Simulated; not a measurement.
# Bi2O4ClEr, a composed functional: a self-consistent calculation at fixed positions

Program: an electronic-structure code (development build), plane waves with its own PAW datasets. The cell is a known structure type with other elements put in, then strained and with its atoms displaced. It was generated, and needn't be a real material.

## Input

Lengths are in Å, energies in eV and positions fractional. Keys for the starting density, mixing and convergence are left out.

```yaml
crystal:
  lattice:
    - [3.80623, 0.01562, -0.045768]
    - [0.01562, 3.821141, -0.046757]
    - [-0.108403, -0.110745, 9.206273]
  atoms:
    - { symbol: Bi, position: [0.509013, 0.513118, 0.757349] }
    - { symbol: Bi, position: [0.523859, 0.434962, 0.261844] }
    - { symbol: O, position: [0.493673, 0.951895, 0.849512] }
    - { symbol: O, position: [0.93615, 0.526554, 0.861229] }
    - { symbol: O, position: [0.506576, 0.982922, 0.158883] }
    - { symbol: O, position: [0.993825, 0.57479, 0.138039] }
    - { symbol: Cl, position: [0.967061, 0.012927, 0.48596] }
    - { symbol: Er, position: [0.997768, 0.011625, 0.993802] }
kpoints:
  mp_grid: { grid: [5, 5, 2], shift: [0.5, 0.5, 0.5] }
magnetization:
  spin_polarized: false
scf:
  occupations: { method: gaussian, width: 0.0289 }
  lower_state_search: "off"
hamiltonian:
  pseudopotentials: { kind: paw }
  xc: { exchange: { rpbe: 0.51, b88: 0.49 }, correlation: pbe }
basis:
  ecutwfc: 420
```

## Result

- Free energy: -40320.2228 eV per cell, -5040.0279 eV per atom (its zero depends on the PAW datasets)
- Energy extrapolated to zero smearing: -40320.2146 eV per cell
- Valence electrons: 83
- k-points at the start of the run: 25
- Spin: not polarised

Electrons near each atom are the smooth valence density's integral over a sphere (radii in Å: Bi 1.40, O 0.95, Cl 1.28, Er 1.40). The spheres may overlap, only waves up to 11 Å⁻¹ are summed, and the values aren't ionic charges.

| Atom | Electrons |
|---|---|
| Bi 1 | 13.45 |
| Bi 2 | 12.92 |
| O 3 | 5.89 |
| O 4 | 5.89 |
| O 5 | 5.78 |
| O 6 | 5.69 |
| Cl 7 | 6.18 |
| Er 8 | 20.19 |

Long-wave Fourier components of the smooth valence density, as its integral over the cell times exp(-iG·r), in electrons:

| h k l | d, Å | Re | Im |
|---|---|---|---|
| 0 0 1 | 9.202 | 27.9 | 0.06 |
| 0 0 2 | 4.601 | -4.25 | 5.10 |
| 0 1 0 | 3.820 | 3.06 | 0.57 |
| 1 0 0 | 3.805 | 1.56 | 5.31 |
| 0 1 -1 | 3.559 | 15.3 | 3.85 |
| 1 0 -1 | 3.546 | 12.7 | 0.67 |
| 0 1 1 | 3.498 | 7.49 | 1.45 |
| 1 0 1 | 3.487 | 12.6 | 0.66 |
| 0 0 3 | 3.067 | -4.98 | 1.25 |
| 0 1 -2 | 2.975 | 30.0 | 0.43 |
| 1 0 -2 | 2.967 | 36.6 | -0.30 |
| 0 1 2 | 2.905 | 31.0 | -0.41 |
| 1 0 2 | 2.899 | 32.6 | -1.51 |
| 1 1 0 | 2.707 | 14.0 | -0.46 |

This state isn't known to be the ground state.
